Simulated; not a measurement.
# K2Au8Sn4, r2SCAN: a self-consistent calculation at fixed positions

Program: an electronic-structure code (development build), plane waves with its own PAW datasets. The cell matches entry 7209420 of the Crystallography Open Database, at 1.025 times its volume per atom.

## Input

Lengths are in Å, energies in eV and positions fractional. Keys for the starting density, mixing and convergence are left out.

```yaml
crystal:
  lattice:
    - [-4.46055, 4.46055, 4.123248]
    - [4.46055, -4.46055, 4.123248]
    - [4.46055, 4.46055, -4.123248]
  atoms:
    - { symbol: K, position: [0.5, 0.0, 0.5] }
    - { symbol: K, position: [0.0, 0.5, 0.5] }
    - { symbol: Au, position: [0.2426, 0.2303, 0.3027] }
    - { symbol: Au, position: [0.7697, 0.0724, 0.0123] }
    - { symbol: Au, position: [0.9276, 0.9399, 0.6973] }
    - { symbol: Au, position: [0.0601, 0.7574, 0.9877] }
    - { symbol: Au, position: [0.7426, 0.4399, 0.0123] }
    - { symbol: Au, position: [0.2697, 0.2574, 0.6973] }
    - { symbol: Au, position: [0.4276, 0.7303, 0.9877] }
    - { symbol: Au, position: [0.5601, 0.5724, 0.3027] }
    - { symbol: Sn, position: [0.606, 0.606, 0.712] }
    - { symbol: Sn, position: [0.394, 0.106, 0.0] }
    - { symbol: Sn, position: [0.894, 0.894, 0.288] }
    - { symbol: Sn, position: [0.106, 0.394, 0.0] }
kpoints:
  mp_grid: { grid: [3, 3, 3], shift: [0.0, 0.0, 0.0] }
magnetization:
  spin_polarized: false
scf:
  occupations: { method: fermi_dirac }
  lower_state_search: "off"
hamiltonian:
  pseudopotentials: { kind: paw }
  xc: r2scan
basis:
  ecutwfc: 500
```

## Result

- Free energy: -132550.8130 eV per cell, -9467.9152 eV per atom (its zero depends on the PAW datasets)
- Energy extrapolated to zero smearing: -132550.7277 eV per cell
- Valence electrons: 226
- k-points at the start of the run: 6
- Spin: not polarised

Electrons near each atom are the smooth valence density's integral over a sphere (radii in Å: K 1.40, Au 1.40, Sn 1.40). The spheres may overlap, only waves up to 11 Å⁻¹ are summed, and the values aren't ionic charges.

| Atom | Electrons |
|---|---|
| K 1 | 7.85 |
| K 2 | 7.85 |
| Au 3 | 17.90 |
| Au 4 | 17.90 |
| Au 5 | 17.90 |
| Au 6 | 17.90 |
| Au 7 | 17.90 |
| Au 8 | 17.90 |
| Au 9 | 17.90 |
| Au 10 | 17.90 |
| Sn 11 | 12.23 |
| Sn 12 | 12.23 |
| Sn 13 | 12.23 |
| Sn 14 | 12.23 |

Long-wave Fourier components of the smooth valence density, as its integral over the cell times exp(-iG·r), in electrons:

| h k l | d, Å | Re | Im |
|---|---|---|---|
| 0 0 1 | 6.308 | 48.8 | 0.00 |
| 1 -1 0 | 6.308 | 48.8 | 0.00 |
| 1 -1 1 | 4.460 | -36.2 | 0.00 |
| 1 -1 -1 | 4.460 | -36.2 | 0.00 |
| 1 1 -1 | 4.123 | 28.3 | 0.00 |
| 0 1 1 | 3.591 | -3.88 | 13.6 |
| 0 1 -2 | 3.591 | 3.88 | 13.6 |
| 1 0 1 | 3.591 | 3.88 | 13.6 |
| 1 0 -2 | 3.591 | -3.88 | 13.6 |
| 1 -2 0 | 3.591 | 3.88 | 13.6 |
| 1 -2 1 | 3.591 | -3.88 | 13.6 |
| 2 -1 0 | 3.591 | -3.88 | -13.6 |
| 2 -1 -1 | 3.591 | 3.88 | -13.6 |
| 0 2 -1 | 3.451 | -8.32 | 0.00 |

This state isn't known to be the ground state.
